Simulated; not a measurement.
# Se4Ga2Cd, PBE: a self-consistent calculation at fixed positions

Program: an electronic-structure code (development build), plane waves with its own PAW datasets. The cell is strained, with displaced atoms. It was generated, and needn't be a real material.

## Input

Lengths are in Å, energies in eV and positions fractional. Keys for the starting density, mixing and convergence are left out.

```yaml
crystal:
  lattice:
    - [-0.058385, 5.643033, -0.019096]
    - [5.788862, -0.058385, -0.027372]
    - [2.89081, 2.810163, -5.443481]
  atoms:
    - { symbol: Se, position: [0.381758, 0.379146, 0.747009] }
    - { symbol: Se, position: [0.571244, 0.106875, 0.311031] }
    - { symbol: Se, position: [0.878829, 0.940978, 0.718774] }
    - { symbol: Se, position: [0.128192, 0.563343, 0.268243] }
    - { symbol: Ga, position: [0.734761, 0.296014, 0.500308] }
    - { symbol: Ga, position: [0.45051, 0.461926, 0.026867] }
    - { symbol: Cd, position: [0.994604, 0.968258, 0.012734] }
kpoints:
  mp_grid: { grid: [4, 4, 4], shift: [0.0, 0.0, 0.0] }
magnetization:
  spin_polarized: false
scf:
  occupations: { method: methfessel_paxton, width: 0.0944 }
  lower_state_search: "off"
hamiltonian:
  pseudopotentials: { kind: paw }
  xc: pbe
basis:
  ecutwfc: 420
```

## Result

- Free energy: -37698.9905 eV per cell, -5385.5701 eV per atom (its zero depends on the PAW datasets)
- Energy extrapolated to zero smearing: -37698.9905 eV per cell
- Valence electrons: 110
- k-points at the start of the run: 36
- Spin: not polarised

Electrons near each atom are the smooth valence density's integral over a sphere (radii in Å: Se 1.40, Ga 1.40, Cd 1.40). The spheres may overlap, only waves up to 11 Å⁻¹ are summed, and the values aren't ionic charges.

| Atom | Electrons |
|---|---|
| Se 1 | 15.28 |
| Se 2 | 15.04 |
| Se 3 | 15.12 |
| Se 4 | 15.43 |
| Ga 5 | 12.63 |
| Ga 6 | 12.26 |
| Cd 7 | 18.88 |

Long-wave Fourier components of the smooth valence density, as its integral over the cell times exp(-iG·r), in electrons:

| h k l | d, Å | Re | Im |
|---|---|---|---|
| 0 0 1 | 5.420 | 7.25 | -2.35 |
| 0 1 1 | 5.126 | 6.04 | 18.9 |
| 0 1 0 | 5.085 | 3.81 | -17.6 |
| 1 0 1 | 5.019 | 4.49 | -14.3 |
| 1 0 0 | 4.991 | 2.38 | 4.44 |
| 1 -1 0 | 4.082 | 16.6 | 1.15 |
| 1 1 1 | 3.999 | 14.8 | 15.9 |
| 1 -1 -1 | 3.264 | 37.0 | -38.6 |
| 1 -1 1 | 3.258 | 33.0 | 41.5 |
| 1 1 2 | 3.236 | 29.6 | -43.9 |
| 1 1 0 | 3.201 | 27.4 | 48.8 |
| 0 1 2 | 3.078 | 9.27 | -2.45 |
| 1 0 2 | 3.052 | 5.15 | 4.33 |
| 0 1 -1 | 3.052 | 1.87 | 6.00 |

This state isn't known to be the ground state.
